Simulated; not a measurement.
# OC2BH7, a composed functional: a self-consistent calculation at fixed positions

Program: an electronic-structure code (development build), plane waves with its own PAW datasets. The system is an isolated atom, molecule or cluster in a periodic box.

## Input

Lengths are in Å, energies in eV and positions fractional. Keys for the starting density, mixing and convergence are left out.

```yaml
crystal:
  lattice:
    - [11.911429, 0.0, 0.0]
    - [0.0, 12.370064, 0.0]
    - [0.0, 0.0, 11.780556]
  atoms:
    - { symbol: O, position: [0.643165932, 0.540421446, 0.585231668] }
    - { symbol: C, position: [0.56466543, 0.596451783, 0.509484072] }
    - { symbol: C, position: [0.519069546, 0.516109664, 0.426499802] }
    - { symbol: B, position: [0.433494831, 0.435048729, 0.490082932] }
    - { symbol: H, position: [0.593571541, 0.50142893, 0.639201782] }
    - { symbol: H, position: [0.501530301, 0.6328274, 0.558930953] }
    - { symbol: H, position: [0.613254977, 0.656395999, 0.462666095] }
    - { symbol: H, position: [0.473951542, 0.557181102, 0.360798218] }
    - { symbol: H, position: [0.584436285, 0.467679737, 0.390052292] }
    - { symbol: H, position: [0.356834068, 0.471781134, 0.541044732] }
    - { symbol: H, position: [0.446057795, 0.343604001, 0.489052163] }
kpoints:
  mp_grid: { grid: [1, 1, 1], shift: [0, 0, 0] }
magnetization:
  spin_polarized: false
scf:
  occupations: { method: gaussian, width: 0.0276 }
hamiltonian:
  pseudopotentials: { kind: paw }
  xc: { exchange: pbe, correlation: pbe, exx: { coeff: 0.239 } }
basis:
  ecutwfc: 420
```

## Result

- Free energy: -1336.1009 eV per cell, -121.4637 eV per atom (its zero depends on the PAW datasets)
- Valence electrons: 24
- k-points at the start of the run: 1
- Spin: not polarised

Electrons near each atom are the smooth valence density's integral over a sphere (radii in Å: O 0.95, C 1.06, B 1.15, H 0.66). The spheres may overlap, only waves up to 11 Å⁻¹ are summed, and the values aren't ionic charges.

| Atom | Electrons |
|---|---|
| O 1 | 5.91 |
| C 2 | 4.77 |
| C 3 | 4.70 |
| B 4 | 3.30 |
| H 5 | 1.00 |
| H 6 | 0.94 |
| H 7 | 0.89 |
| H 8 | 0.89 |
| H 9 | 0.90 |
| H 10 | 0.81 |
| H 11 | 0.84 |

Long-wave Fourier components of the smooth valence density, as its integral over the cell times exp(-iG·r), in electrons:

| h k l | d, Å | Re | Im |
|---|---|---|---|
| 0 1 0 | 12.370 | -20.9 | 3.64 |
| 1 0 0 | 11.911 | -19.3 | 5.97 |
| 0 0 1 | 11.781 | -21.0 | 1.07 |
| 1 1 0 | 8.580 | 13.4 | -8.25 |
| 1 -1 0 | 8.580 | 20.0 | -2.58 |
| 0 1 1 | 8.531 | 17.4 | -4.14 |
| 0 1 -1 | 8.531 | 18.9 | -2.14 |
| 1 0 1 | 8.376 | 14.8 | -4.71 |
| 1 0 -1 | 8.376 | 19.2 | -5.12 |
| 1 1 1 | 6.936 | -8.97 | 6.02 |
| 1 1 -1 | 6.936 | -14.1 | 7.74 |
| 1 -1 1 | 6.936 | -16.0 | 2.38 |
| 1 -1 -1 | 6.936 | -19.2 | 1.54 |
| 0 2 0 | 6.185 | 13.7 | -5.79 |

This state isn't known to be the ground state.
